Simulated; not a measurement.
# Mg2Cu4O6, PBE +U: a self-consistent calculation at fixed positions

Program: an electronic-structure code (development build), plane waves with its own PAW datasets. The cell matches entry 2002199 of the Crystallography Open Database, at 1.007 times its volume per atom.

## Input

Lengths are in Å, energies in eV and positions fractional. Keys for the starting density, mixing and convergence are left out.

```yaml
crystal:
  lattice:
    - [4.00888768, 0.0, 0.0]
    - [0.0, 9.37077495, 0.0]
    - [0.0, 0.0, 3.19708792]
  atoms:
    - { symbol: Mg, position: [0.25, 0.25, 0.369] }
    - { symbol: Mg, position: [0.75, 0.75, 0.631] }
    - { symbol: Cu, position: [0.75, 0.086, 0.82] }
    - { symbol: Cu, position: [0.75, 0.414, 0.82] }
    - { symbol: Cu, position: [0.25, 0.914, 0.18] }
    - { symbol: Cu, position: [0.25, 0.586, 0.18] }
    - { symbol: O, position: [0.75, 0.25, 0.453] }
    - { symbol: O, position: [0.25, 0.75, 0.547] }
    - { symbol: O, position: [0.25, 0.094, 0.869] }
    - { symbol: O, position: [0.25, 0.406, 0.869] }
    - { symbol: O, position: [0.75, 0.906, 0.131] }
    - { symbol: O, position: [0.75, 0.594, 0.131] }
kpoints:
  mp_grid: { grid: [5, 2, 6], shift: [0.0, 0.0, 0.0] }
magnetization:
  spin_polarized: true
scf:
  occupations: { method: fermi_dirac }
hamiltonian:
  pseudopotentials: { kind: paw }
  xc: pbe
  hubbard:
    projectors: all-electron-ortho-atomic
    sites: [{ species: Cu, l: d, u: 7.48, j: 0.65 }]
basis:
  ecutwfc: 420
```

## Result

- Free energy: -33747.8067 eV per cell, -2812.3172 eV per atom (its zero depends on the PAW datasets)
- Energy extrapolated to zero smearing: -33747.7977 eV per cell
- Valence electrons: 132
- k-points at the start of the run: 24
- Spin: collinear
- Total spin moment of the cell: about -3.9 μB

Electrons near each atom are the smooth valence density's integral over a sphere (radii in Å: Mg 1.40, Cu 1.40, O 0.95). The spheres may overlap, only waves up to 11 Å⁻¹ are summed, and the values aren't ionic charges. The spin moments are the program's own, from other spheres that don't overlap.

| Atom | Electrons | Spin moment, μB |
|---|---|---|
| Mg 1 | 9.62 | 0.00 |
| Mg 2 | 9.62 | 0.00 |
| Cu 3 | 18.93 | -0.65 |
| Cu 4 | 18.93 | -0.65 |
| Cu 5 | 18.93 | -0.65 |
| Cu 6 | 18.93 | -0.65 |
| O 7 | 5.75 | -0.17 |
| O 8 | 5.75 | -0.17 |
| O 9 | 5.72 | -0.20 |
| O 10 | 5.72 | -0.20 |
| O 11 | 5.72 | -0.20 |
| O 12 | 5.72 | -0.20 |

Long-wave Fourier components of the smooth valence density, as its integral over the cell times exp(-iG·r), in electrons:

| h k l | d, Å | Re | Im |
|---|---|---|---|
| 0 2 0 | 4.685 | 12.1 | 0.00 |
| 1 1 0 | 3.686 | 15.6 | 0.00 |
| 1 -1 0 | 3.686 | -15.6 | 0.00 |
| 0 0 1 | 3.197 | 19.0 | 0.00 |
| 0 1 1 | 3.026 | 21.2 | 0.00 |
| 0 1 -1 | 3.026 | -21.2 | 0.00 |
| 0 2 1 | 2.641 | 32.0 | 0.00 |
| 0 2 -1 | 2.641 | 32.0 | 0.00 |
| 1 0 1 | 2.500 | -43.6 | 0.00 |
| 1 0 -1 | 2.500 | 43.6 | 0.00 |
| 1 3 0 | 2.464 | 42.4 | 0.00 |
| 1 -3 0 | 2.464 | -42.4 | 0.00 |
| 1 1 1 | 2.415 | 7.11 | 0.00 |
| 1 1 -1 | 2.415 | 7.11 | 0.00 |

This state isn't known to be the ground state.
